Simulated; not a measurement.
# Cl, r2SCAN: a self-consistent calculation at fixed positions

Program: an electronic-structure code (development build), plane waves with its own PAW datasets. The system is an isolated atom, molecule or cluster in a periodic box.

## Input

Lengths are in Å, energies in eV and positions fractional. Keys for the starting density, mixing and convergence are left out.

```yaml
crystal:
  lattice:
    - [8.308416, 0.0, 0.0]
    - [0.0, 9.595669, 0.0]
    - [0.0, 0.0, 9.820525]
  atoms:
    - { symbol: Cl, position: [0.389993, 0.351362, 0.761772] }
kpoints:
  mp_grid: { grid: [1, 1, 1], shift: [0.0, 0.0, 0.0] }
magnetization:
  spin_polarized: false
scf:
  occupations: { method: fermi_dirac }
  lower_state_search: "off"
hamiltonian:
  pseudopotentials: { kind: paw }
  xc: r2scan
basis:
  ecutwfc: 500
```

## Result

- Free energy: -1081.8342 eV per cell, -1081.8342 eV per atom (its zero depends on the PAW datasets)
- Energy extrapolated to zero smearing: -1081.6990 eV per cell
- Valence electrons: 7
- k-points at the start of the run: 1
- Spin: not polarised

Electrons near each atom are the smooth valence density's integral over a sphere (radii in Å: Cl 1.28). The spheres may overlap, only waves up to 11 Å⁻¹ are summed, and the values aren't ionic charges.

| Atom | Electrons |
|---|---|
| Cl 1 | 5.83 |

Long-wave Fourier components of the smooth valence density, as its integral over the cell times exp(-iG·r), in electrons:

| h k l | d, Å | Re | Im |
|---|---|---|---|
| 0 0 1 | 9.820 | 0.48 | 6.51 |
| 0 1 0 | 9.596 | -3.87 | -5.23 |
| 1 0 0 | 8.308 | -4.89 | -4.04 |
| 0 1 1 | 6.863 | 4.60 | -3.96 |
| 0 1 -1 | 6.863 | -5.13 | 3.24 |
| 1 0 1 | 6.343 | 3.43 | -4.83 |
| 1 0 -1 | 6.343 | -4.10 | 4.27 |
| 1 1 0 | 6.281 | -0.32 | 5.89 |
| 1 -1 0 | 6.281 | 5.73 | -1.42 |
| 1 1 1 | 5.291 | -5.51 | 0.11 |
| 1 1 -1 | 5.291 | 5.47 | 0.70 |
| 1 -1 1 | 5.291 | 1.72 | 5.24 |
| 1 -1 -1 | 5.291 | -0.93 | -5.43 |
| 0 0 2 | 4.910 | -5.25 | 0.78 |

This state isn't known to be the ground state.
